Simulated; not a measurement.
# S5Cl2Ag2Bi4, r2SCAN: a self-consistent calculation at fixed positions

Program: an electronic-structure code (development build), plane waves with its own PAW datasets. The cell is a crystal's, with a point defect. It was generated, and needn't be a real material.

## Input

Lengths are in Å, energies in eV and positions fractional. Keys for the starting density, mixing and convergence are left out.

```yaml
crystal:
  lattice:
    - [7.81319, 0.08789, 0.152582]
    - [0.045265, 3.96332, -0.046578]
    - [-2.464356, -0.152496, 10.368847]
  atoms:
    - { symbol: S, position: [0.046572, 0.305965, 0.154091] }
    - { symbol: S, position: [0.94635, 0.723829, 0.831384] }
    - { symbol: S, position: [0.178772, 0.311008, 0.685202] }
    - { symbol: S, position: [0.808899, 0.762376, 0.360291] }
    - { symbol: Cl, position: [0.612905, 0.277458, 0.910591] }
    - { symbol: Cl, position: [0.404022, 0.689144, 0.131787] }
    - { symbol: Ag, position: [0.030277, 0.29234, 0.421975] }
    - { symbol: Ag, position: [0.947373, 0.818143, 0.583531] }
    - { symbol: S, position: [0.293598, 0.755235, 0.409554] }
    - { symbol: Bi, position: [0.548768, 0.237166, 0.368958] }
    - { symbol: Bi, position: [0.433469, 0.756778, 0.665729] }
    - { symbol: Bi, position: [0.187123, 0.303869, 0.92618] }
    - { symbol: Bi, position: [0.773567, 0.768491, 0.054173] }
kpoints:
  mp_grid: { grid: [3, 5, 2], shift: [0.5, 0.0, 0.0] }
magnetization:
  spin_polarized: false
scf:
  occupations: { method: fermi_dirac }
  lower_state_search: "off"
hamiltonian:
  pseudopotentials: { kind: paw }
  xc: r2scan
total_charge: -1
basis:
  ecutwfc: 500
```

## Result

- Free energy: -71542.2177 eV per cell, -5503.2475 eV per atom (its zero depends on the PAW datasets)
- Energy extrapolated to zero smearing: -71542.1501 eV per cell
- Valence electrons: 143
- k-points at the start of the run: 16
- Spin: not polarised

Electrons near each atom are the smooth valence density's integral over a sphere (radii in Å: S 1.32, Cl 1.28, Ag 1.40, Bi 1.40). The spheres may overlap, only waves up to 11 Å⁻¹ are summed, and the values aren't ionic charges.

| Atom | Electrons |
|---|---|
| S 1 | 5.20 |
| S 2 | 5.30 |
| S 3 | 5.40 |
| S 4 | 5.41 |
| Cl 5 | 6.30 |
| Cl 6 | 6.22 |
| Ag 7 | 18.04 |
| Ag 8 | 18.10 |
| S 9 | 5.24 |
| Bi 10 | 12.65 |
| Bi 11 | 12.68 |
| Bi 12 | 12.73 |
| Bi 13 | 12.62 |

Long-wave Fourier components of the smooth valence density, as its integral over the cell times exp(-iG·r), in electrons:

| h k l | d, Å | Re | Im |
|---|---|---|---|
| 0 0 1 | 10.413 | -17.4 | 0.61 |
| 1 0 0 | 7.636 | 19.3 | -2.36 |
| 1 0 -1 | 6.893 | -22.1 | -0.09 |
| 1 0 1 | 5.616 | -2.25 | 6.13 |
| 0 0 2 | 5.206 | 22.5 | 7.14 |
| 1 0 -2 | 4.801 | 15.6 | 6.78 |
| 0 1 0 | 3.962 | -4.17 | 3.57 |
| 1 0 2 | 3.932 | 20.7 | 6.34 |
| 2 0 -1 | 3.858 | -29.7 | -9.20 |
| 2 0 0 | 3.818 | 23.7 | 2.69 |
| 0 1 -1 | 3.733 | 6.93 | -4.16 |
| 0 1 1 | 3.673 | -20.4 | 1.06 |
| 1 1 0 | 3.541 | -17.2 | 4.45 |
| 1 -1 0 | 3.493 | 16.3 | 12.0 |

This state isn't known to be the ground state.
